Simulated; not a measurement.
# O6PtNa2H6, r2SCAN: a self-consistent calculation at fixed positions

Program: an electronic-structure code (development build), plane waves with its own PAW datasets. The cell is a slab in vacuum. It was generated, and needn't be a real material.

## Input

Lengths are in Å, energies in eV and positions fractional. Keys for the starting density, mixing and convergence are left out.

```yaml
crystal:
  lattice:
    - [5.959918, 0.0, 0.0]
    - [0.041559, 4.781613, 0.0]
    - [0.0, 0.0, 20.50444164]
  atoms:
    - { symbol: O, position: [0.124749, 0.261798, 0.5721986] }
    - { symbol: O, position: [0.534844, 0.262124, 0.49425444] }
    - { symbol: O, position: [0.091436, 0.255372, 0.43198243] }
    - { symbol: O, position: [0.376441, 0.748638, 0.42605016] }
    - { symbol: O, position: [0.966466, 0.74902, 0.50516902] }
    - { symbol: O, position: [0.411878, 0.746175, 0.56660344] }
    - { symbol: Pt, position: [0.253148, 0.003817, 0.49939234] }
    - { symbol: Na, position: [0.752698, 0.003099, 0.58152531] }
    - { symbol: Na, position: [0.751463, 0.999501, 0.41634484] }
    - { symbol: H, position: [0.226349, 0.407156, 0.58545567] }
    - { symbol: H, position: [0.522276, 0.406948, 0.46285393] }
    - { symbol: H, position: [0.004873, 0.408723, 0.45014488] }
    - { symbol: H, position: [0.274101, 0.599599, 0.41454433] }
    - { symbol: H, position: [0.979203, 0.594881, 0.53618747] }
    - { symbol: H, position: [0.499306, 0.599778, 0.5478558] }
kpoints:
  mp_grid: { grid: [3, 4, 1], shift: [0.0, 0.0, 0.0] }
magnetization:
  spin_polarized: false
scf:
  occupations: { method: fermi_dirac }
  lower_state_search: "off"
hamiltonian:
  pseudopotentials: { kind: paw }
  xc: r2scan
efield:
  axis: 3
  dipole_correction: true
  amplitude: 0.211
basis:
  ecutwfc: 500
```

## Result

- Free energy: -19021.2779 eV per cell, -1268.0852 eV per atom (its zero depends on the PAW datasets)
- Energy extrapolated to zero smearing: -19021.2779 eV per cell
- Valence electrons: 78
- k-points at the start of the run: 7
- Spin: not polarised

Electrons near each atom are the smooth valence density's integral over a sphere (radii in Å: O 0.95, Pt 1.40, Na 1.40, H 0.66). The spheres may overlap, only waves up to 11 Å⁻¹ are summed, and the values aren't ionic charges.

| Atom | Electrons |
|---|---|
| O 1 | 5.82 |
| O 2 | 5.85 |
| O 3 | 5.83 |
| O 4 | 5.82 |
| O 5 | 5.82 |
| O 6 | 5.85 |
| Pt 7 | 17.04 |
| Na 8 | 8.24 |
| Na 9 | 8.23 |
| H 10 | 1.06 |
| H 11 | 1.11 |
| H 12 | 1.06 |
| H 13 | 1.05 |
| H 14 | 1.04 |
| H 15 | 1.11 |

Long-wave Fourier components of the smooth valence density, as its integral over the cell times exp(-iG·r), in electrons:

| h k l | d, Å | Re | Im |
|---|---|---|---|
| 0 0 1 | 20.504 | -72.3 | -0.35 |
| 0 0 2 | 10.252 | 56.8 | 0.51 |
| 0 0 3 | 6.835 | -35.7 | -0.40 |
| 1 0 0 | 5.960 | -0.18 | -12.8 |
| 1 0 1 | 5.723 | 0.13 | 13.0 |
| 1 0 -1 | 5.723 | 0.26 | 12.9 |
| 1 0 2 | 5.152 | -0.08 | -13.5 |
| 1 0 -2 | 5.152 | -0.38 | -13.5 |
| 0 0 4 | 5.126 | 14.5 | 0.05 |
| 0 1 0 | 4.782 | 24.9 | -0.37 |
| 0 1 1 | 4.657 | -23.0 | 0.11 |
| 0 1 -1 | 4.657 | -23.1 | 0.61 |
| 1 0 3 | 4.492 | 0.02 | 13.9 |
| 1 0 -3 | 4.492 | 0.54 | 14.0 |

This state isn't known to be the ground state.
